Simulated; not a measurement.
# S4Sn4, a composed functional: a self-consistent calculation at fixed positions

Program: an electronic-structure code (development build), plane waves with its own PAW datasets. The cell is a known structure type with other elements put in, at an estimated volume. It was generated, and needn't be a real material.

## Input

Lengths are in Å, energies in eV and positions fractional. Keys for the starting density, mixing and convergence are left out.

```yaml
crystal:
  lattice:
    - [11.225143, 0.0, 0.0]
    - [0.0, 3.904863, 0.0]
    - [0.0, 0.0, 4.604226]
  atoms:
    - { symbol: S, position: [0.8495, 0.25, 0.5023] }
    - { symbol: S, position: [0.6505, 0.75, 0.0023] }
    - { symbol: S, position: [0.3495, 0.25, 0.9977] }
    - { symbol: S, position: [0.1505, 0.75, 0.4977] }
    - { symbol: Sn, position: [0.1221, 0.25, 0.1277] }
    - { symbol: Sn, position: [0.3779, 0.75, 0.6277] }
    - { symbol: Sn, position: [0.6221, 0.25, 0.3723] }
    - { symbol: Sn, position: [0.8779, 0.75, 0.8723] }
kpoints:
  mp_grid: { grid: [2, 5, 4], shift: [0.0, 0.0, 0.0] }
magnetization:
  spin_polarized: false
scf:
  occupations: { method: gaussian, width: 0.123 }
  lower_state_search: "off"
hamiltonian:
  pseudopotentials: { kind: paw }
  xc: { exchange: { rpw86: 0.86, rpbe: 0.14 }, correlation: vwn5 }
basis:
  ecutwfc: 420
```

## Result

- Free energy: -28232.3195 eV per cell, -3529.0399 eV per atom (its zero depends on the PAW datasets)
- Energy extrapolated to zero smearing: -28232.3195 eV per cell
- Valence electrons: 80
- k-points at the start of the run: 18
- Spin: not polarised

Electrons near each atom are the smooth valence density's integral over a sphere (radii in Å: S 1.32, Sn 1.40). The spheres may overlap, only waves up to 11 Å⁻¹ are summed, and the values aren't ionic charges.

| Atom | Electrons |
|---|---|
| S 1 | 5.40 |
| S 2 | 5.40 |
| S 3 | 5.40 |
| S 4 | 5.40 |
| Sn 5 | 12.15 |
| Sn 6 | 12.15 |
| Sn 7 | 12.15 |
| Sn 8 | 12.15 |

Long-wave Fourier components of the smooth valence density, as its integral over the cell times exp(-iG·r), in electrons:

| h k l | d, Å | Re | Im |
|---|---|---|---|
| 2 0 0 | 5.613 | -4.19 | 0.00 |
| 1 0 1 | 4.260 | 11.2 | 0.00 |
| 1 0 -1 | 4.260 | 11.2 | 0.00 |
| 2 0 1 | 3.560 | -26.6 | 0.00 |
| 2 0 -1 | 3.560 | 26.6 | 0.00 |
| 2 1 0 | 3.205 | -22.9 | 0.00 |
| 2 -1 0 | 3.205 | 22.9 | 0.00 |
| 0 1 1 | 2.978 | -22.9 | 0.00 |
| 0 1 -1 | 2.978 | 22.9 | 0.00 |
| 3 0 1 | 2.904 | -4.73 | 0.00 |
| 3 0 -1 | 2.904 | -4.73 | 0.00 |
| 1 1 1 | 2.878 | -23.5 | 0.00 |
| 1 1 -1 | 2.878 | -23.5 | 0.00 |
| 1 -1 1 | 2.878 | 23.5 | 0.00 |

This state isn't known to be the ground state.
